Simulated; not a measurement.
# SbNaF6, a composed functional: a self-consistent calculation at fixed positions

Program: an electronic-structure code (development build), plane waves with its own PAW datasets. The cell is a known structure type with other elements put in, at an estimated volume, with no exact symmetry. It was generated, and needn't be a real material.

## Input

Lengths are in Å, energies in eV and positions fractional. Keys for the starting density, mixing and convergence are left out.

```yaml
crystal:
  lattice:
    - [0.07338199, 4.2434154, 4.23935939]
    - [4.27181246, 0.03643232, 4.27630906]
    - [4.25110378, 4.25965639, 0.05714101]
  atoms:
    - { symbol: Sb, position: [0.009301, 0.997912, 0.990974] }
    - { symbol: Na, position: [0.507086, 0.497648, 0.498172] }
    - { symbol: F, position: [0.803702, 0.213963, 0.219496] }
    - { symbol: F, position: [0.219215, 0.787106, 0.233568] }
    - { symbol: F, position: [0.215436, 0.783808, 0.773333] }
    - { symbol: F, position: [0.768023, 0.216761, 0.797783] }
    - { symbol: F, position: [0.20909, 0.230762, 0.791443] }
    - { symbol: F, position: [0.753625, 0.784046, 0.240097] }
kpoints:
  mp_grid: { grid: [4, 4, 4], shift: [0.5, 0.5, 0.0] }
magnetization:
  spin_polarized: false
scf:
  occupations: { method: fermi_dirac, width: 0.0345 }
  lower_state_search: "off"
hamiltonian:
  pseudopotentials: { kind: paw }
  xc: { exchange: rpw86, correlation: pbe }
basis:
  ecutwfc: 420
```

## Result

- Free energy: -12924.3869 eV per cell, -1615.5484 eV per atom (its zero depends on the PAW datasets)
- Energy extrapolated to zero smearing: -12924.3869 eV per cell
- Valence electrons: 66
- k-points at the start of the run: 32
- Spin: not polarised

Electrons near each atom are the smooth valence density's integral over a sphere (radii in Å: Sb 1.40, Na 1.40, F 0.96). The spheres may overlap, only waves up to 11 Å⁻¹ are summed, and the values aren't ionic charges.

| Atom | Electrons |
|---|---|
| Sb 1 | 14.50 |
| Na 2 | 8.27 |
| F 3 | 6.76 |
| F 4 | 6.73 |
| F 5 | 6.77 |
| F 6 | 6.77 |
| F 7 | 6.78 |
| F 8 | 6.70 |

Long-wave Fourier components of the smooth valence density, as its integral over the cell times exp(-iG·r), in electrons:

| h k l | d, Å | Re | Im |
|---|---|---|---|
| 1 1 1 | 4.948 | 8.77 | 0.01 |
| 0 1 0 | 4.891 | 11.5 | -0.08 |
| 0 0 1 | 4.859 | 10.5 | 0.04 |
| 1 0 0 | 4.834 | 10.9 | -0.17 |
| 1 0 1 | 4.233 | 31.2 | 0.18 |
| 1 1 0 | 4.228 | 31.0 | -1.86 |
| 0 1 1 | 4.224 | 31.2 | -2.64 |
| 1 2 1 | 3.022 | 5.38 | 0.32 |
| 1 1 2 | 3.009 | 5.37 | 0.99 |
| 2 1 1 | 2.998 | 5.00 | -2.42 |
| 0 1 -1 | 2.985 | 5.86 | -1.94 |
| 1 -1 0 | 2.972 | 6.22 | 0.88 |
| 1 0 -1 | 2.956 | 5.91 | -1.29 |
| 1 2 2 | 2.573 | -0.76 | 0.10 |

This state isn't known to be the ground state.
